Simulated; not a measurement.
# FCuGa3, a composed functional: a self-consistent calculation at fixed positions

Program: an electronic-structure code (development build), plane waves with its own PAW datasets. The cell is a crystal's, with a point defect. It was generated, and needn't be a real material.

## Input

Lengths are in Å, energies in eV and positions fractional. Keys for the starting density, mixing and convergence are left out.

```yaml
crystal:
  lattice:
    - [-0.030723, 3.809953, 0.00944]
    - [3.804734, -0.030723, -0.030288]
    - [1.925016, 1.877768, -4.777208]
  atoms:
    - { symbol: F, position: [0.10065, 0.154082, 0.729304] }
    - { symbol: Cu, position: [0.588719, 0.565546, 0.946153], spin: 1.0 }
    - { symbol: Ga, position: [0.840878, 0.380324, 0.247435] }
    - { symbol: Ga, position: [0.297665, 0.893148, 0.258259] }
    - { symbol: Ga, position: [0.729871, 0.76602, 0.477508] }
kpoints:
  mp_grid: { grid: [3, 3, 2], shift: [0, 0, 0] }
magnetization:
  spin_polarized: true
scf:
  occupations: { method: fermi_dirac }
hamiltonian:
  pseudopotentials: { kind: paw }
  xc: { preset: r2scan0, exx: 0.058 }
basis:
  ecutwfc: 500
```

## Result

The hybrid ran on the mesh above. Its free energy and density were then corrected to a 5×5×4 mesh, by adding the change that an r2SCAN run showed between the two meshes.

- Free energy: -18805.5851 eV per cell, -3761.1170 eV per atom (its zero depends on the PAW datasets)
- Valence electrons: 65
- k-points at the start of the run: 10
- Spin: collinear, with every site's spin moment under 0.01 μB

Electrons near each atom are the smooth valence density's integral over a sphere (radii in Å: F 0.96, Cu 1.40, Ga 1.40). The spheres may overlap, only waves up to 11 Å⁻¹ are summed, and the values aren't ionic charges.

| Atom | Electrons |
|---|---|
| F 1 | 6.65 |
| Cu 2 | 18.81 |
| Ga 3 | 12.77 |
| Ga 4 | 12.66 |
| Ga 5 | 13.03 |

Long-wave Fourier components of the smooth valence density, as its integral over the cell times exp(-iG·r), in electrons:

| h k l | d, Å | Re | Im |
|---|---|---|---|
| 0 0 1 | 4.766 | 3.76 | -11.5 |
| 0 1 1 | 3.553 | -11.8 | -5.71 |
| 1 0 0 | 3.543 | -7.20 | 13.4 |
| 1 0 1 | 3.532 | -10.5 | -2.72 |
| 0 1 0 | 3.514 | -9.31 | 10.5 |
| 1 -1 0 | 2.714 | 11.8 | -5.30 |
| 1 1 1 | 2.670 | 8.41 | -10.5 |
| 0 1 2 | 2.458 | -19.0 | 9.09 |
| 1 0 -1 | 2.446 | -10.7 | 1.16 |
| 1 0 2 | 2.434 | -21.6 | 8.14 |
| 0 1 -1 | 2.420 | -15.8 | -1.07 |
| 0 0 2 | 2.383 | -2.89 | 9.62 |
| 1 -1 -1 | 2.373 | 11.2 | -25.1 |
| 1 -1 1 | 2.344 | -2.89 | 17.9 |

This state isn't known to be the ground state.
